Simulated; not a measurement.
# F12Re2K4, PBEsol: a self-consistent calculation at fixed positions

Program: an electronic-structure code (development build), plane waves with its own PAW datasets. The cell is a crystal's, with a point defect. It was generated, and needn't be a real material.

## Input

Lengths are in Å, energies in eV and positions fractional. Keys for the starting density, mixing and convergence are left out.

```yaml
crystal:
  lattice:
    - [2.973218, 5.148045, -0.000114]
    - [-2.972142, 5.14732, 4.664376]
    - [2.972561, -5.147769, 4.665138]
  atoms:
    - { symbol: F, position: [0.193889, 0.724229, 0.063444] }
    - { symbol: F, position: [0.149673, 0.242547, 0.552306] }
    - { symbol: F, position: [0.164515, 0.478385, 0.322159] }
    - { symbol: F, position: [0.173475, 0.958914, 0.81631] }
    - { symbol: Re, position: [0.66065, 0.477565, 0.287247] }
    - { symbol: F, position: [0.67976, 0.950337, 0.804598] }
    - { symbol: F, position: [0.847614, 0.769484, 0.448788] }
    - { symbol: F, position: [0.838929, 0.274708, 0.968414] }
    - { symbol: F, position: [0.339989, 0.023568, 0.196084] }
    - { symbol: F, position: [0.336327, 0.527876, 0.718967] }
    - { symbol: F, position: [0.854265, 0.024006, 0.192792] }
    - { symbol: F, position: [0.82078, 0.52207, 0.696246] }
    - { symbol: Re, position: [0.98262, 0.018736, 0.999571] }
    - { symbol: F, position: [0.002212, 0.512603, 0.515437] }
    - { symbol: K, position: [0.326599, 0.817218, 0.483081] }
    - { symbol: K, position: [0.337073, 0.327965, 0.979026] }
    - { symbol: K, position: [0.670277, 0.692699, 0.023138] }
    - { symbol: K, position: [0.67818, 0.166592, 0.517011] }
kpoints:
  mp_grid: { grid: [4, 3, 3], shift: [0.0, 0.0, 0.0] }
magnetization:
  spin_polarized: false
scf:
  occupations: { method: methfessel_paxton, width: 0.0228 }
  lower_state_search: "off"
hamiltonian:
  pseudopotentials: { kind: paw }
  xc: pbesol
basis:
  ecutwfc: 420
```

## Result

- Free energy: -37131.8033 eV per cell, -2062.8780 eV per atom (its zero depends on the PAW datasets)
- Energy extrapolated to zero smearing: -37131.8033 eV per cell
- Valence electrons: 150
- k-points at the start of the run: 19
- Spin: not polarised

Electrons near each atom are the smooth valence density's integral over a sphere (radii in Å: F 0.96, Re 1.40, K 1.40). The spheres may overlap, only waves up to 11 Å⁻¹ are summed, and the values aren't ionic charges.

| Atom | Electrons |
|---|---|
| F 1 | 6.63 |
| F 2 | 6.55 |
| F 3 | 6.54 |
| F 4 | 6.67 |
| Re 5 | 13.03 |
| F 6 | 6.66 |
| F 7 | 6.57 |
| F 8 | 6.74 |
| F 9 | 6.65 |
| F 10 | 6.57 |
| F 11 | 6.71 |
| F 12 | 6.56 |
| Re 13 | 14.15 |
| F 14 | 6.44 |
| K 15 | 7.83 |
| K 16 | 7.87 |
| K 17 | 7.87 |
| K 18 | 7.82 |

Long-wave Fourier components of the smooth valence density, as the integral over the cell of the density times exp(-iG·r), in electrons:

| h k l | d, Å | Re | Im |
|---|---|---|---|
| 0 0 1 | 6.914 | 5.96 | -6.39 |
| 0 1 0 | 6.913 | -1.10 | 1.04 |
| 1 0 0 | 5.149 | 14.9 | 5.21 |
| 0 1 -1 | 5.148 | 19.3 | -4.65 |
| 1 1 -1 | 5.148 | 24.2 | 3.68 |
| 1 0 -1 | 5.014 | -1.31 | -2.64 |
| 1 1 0 | 5.013 | 10.4 | -4.07 |
| 0 1 1 | 4.665 | 21.3 | 2.15 |
| 1 0 1 | 3.592 | 4.41 | 1.93 |
| 1 -1 0 | 3.592 | 5.50 | 1.03 |
| 1 1 -2 | 3.591 | 3.59 | 3.16 |
| 1 2 -1 | 3.591 | 2.11 | -6.60 |
| 1 1 1 | 3.457 | 18.9 | -5.37 |
| 0 0 2 | 3.457 | 15.8 | 0.16 |

This state isn't known to be the ground state.
